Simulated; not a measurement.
# Re4Cu2Fe4, r2SCAN: a self-consistent calculation at fixed positions

Program: an electronic-structure code (development build), plane waves with its own PAW datasets. The cell is a known structure type with other elements put in, at an estimated volume. It was generated, and needn't be a real material.

## Input

Lengths are in Å, energies in eV and positions fractional. Keys for the starting density, mixing and convergence are left out.

```yaml
crystal:
  lattice:
    - [4.792396, 0.0, 0.0]
    - [0.0, 3.821979, 0.0]
    - [0.0, 0.0, 6.524321]
  atoms:
    - { symbol: Re, position: [0.25, 0.5, 0.803] }
    - { symbol: Re, position: [0.75, 0.5, 0.197] }
    - { symbol: Cu, position: [0.0, 0.0, 0.0] }
    - { symbol: Cu, position: [0.5, 0.0, 0.0] }
    - { symbol: Fe, position: [0.25, 0.5, 0.154] }
    - { symbol: Fe, position: [0.75, 0.5, 0.846] }
    - { symbol: Fe, position: [0.0, 0.5, 0.5] }
    - { symbol: Fe, position: [0.5, 0.5, 0.5] }
    - { symbol: Re, position: [0.25, 0.0, 0.374] }
    - { symbol: Re, position: [0.75, 0.0, 0.626] }
kpoints:
  mp_grid: { grid: [4, 5, 3], shift: [0.5, 0.5, 0.0] }
magnetization:
  spin_polarized: false
scf:
  occupations: { method: fermi_dirac }
  lower_state_search: "off"
hamiltonian:
  pseudopotentials: { kind: paw }
  xc: r2scan
basis:
  ecutwfc: 500
```

## Result

- Free energy: -74720.9480 eV per cell, -7472.0948 eV per atom (its zero depends on the PAW datasets)
- Energy extrapolated to zero smearing: -74720.7829 eV per cell
- Valence electrons: 162
- k-points at the start of the run: 12
- Spin: not polarised

Electrons near each atom are the smooth valence density's integral over a sphere (radii in Å: Re 1.40, Cu 1.40, Fe 1.40). The spheres may overlap, only waves up to 11 Å⁻¹ are summed, and the values aren't ionic charges.

| Atom | Electrons |
|---|---|
| Re 1 | 14.09 |
| Re 2 | 14.09 |
| Cu 3 | 19.37 |
| Cu 4 | 19.37 |
| Fe 5 | 17.01 |
| Fe 6 | 17.01 |
| Fe 7 | 17.25 |
| Fe 8 | 17.25 |
| Re 9 | 14.00 |
| Re 10 | 14.00 |

Long-wave Fourier components of the smooth valence density, as its integral over the cell times exp(-iG·r), in electrons:

| h k l | d, Å | Re | Im |
|---|---|---|---|
| 0 0 1 | 6.524 | 13.1 | 0.00 |
| 1 0 1 | 3.862 | -16.6 | 0.00 |
| 1 0 -1 | 3.862 | 16.6 | 0.00 |
| 0 1 0 | 3.822 | -19.8 | 0.00 |
| 0 1 1 | 3.298 | 22.2 | 0.00 |
| 0 1 -1 | 3.298 | 22.2 | 0.00 |
| 0 0 2 | 3.262 | 31.5 | 0.00 |
| 1 1 1 | 2.717 | -6.44 | 0.00 |
| 1 1 -1 | 2.717 | 6.44 | 0.00 |
| 1 -1 1 | 2.717 | -6.44 | 0.00 |
| 1 -1 -1 | 2.717 | 6.44 | 0.00 |
| 1 0 2 | 2.697 | 3.41 | 0.00 |
| 1 0 -2 | 2.697 | -3.41 | 0.00 |
| 0 1 2 | 2.481 | 23.4 | 0.00 |

This state isn't known to be the ground state.
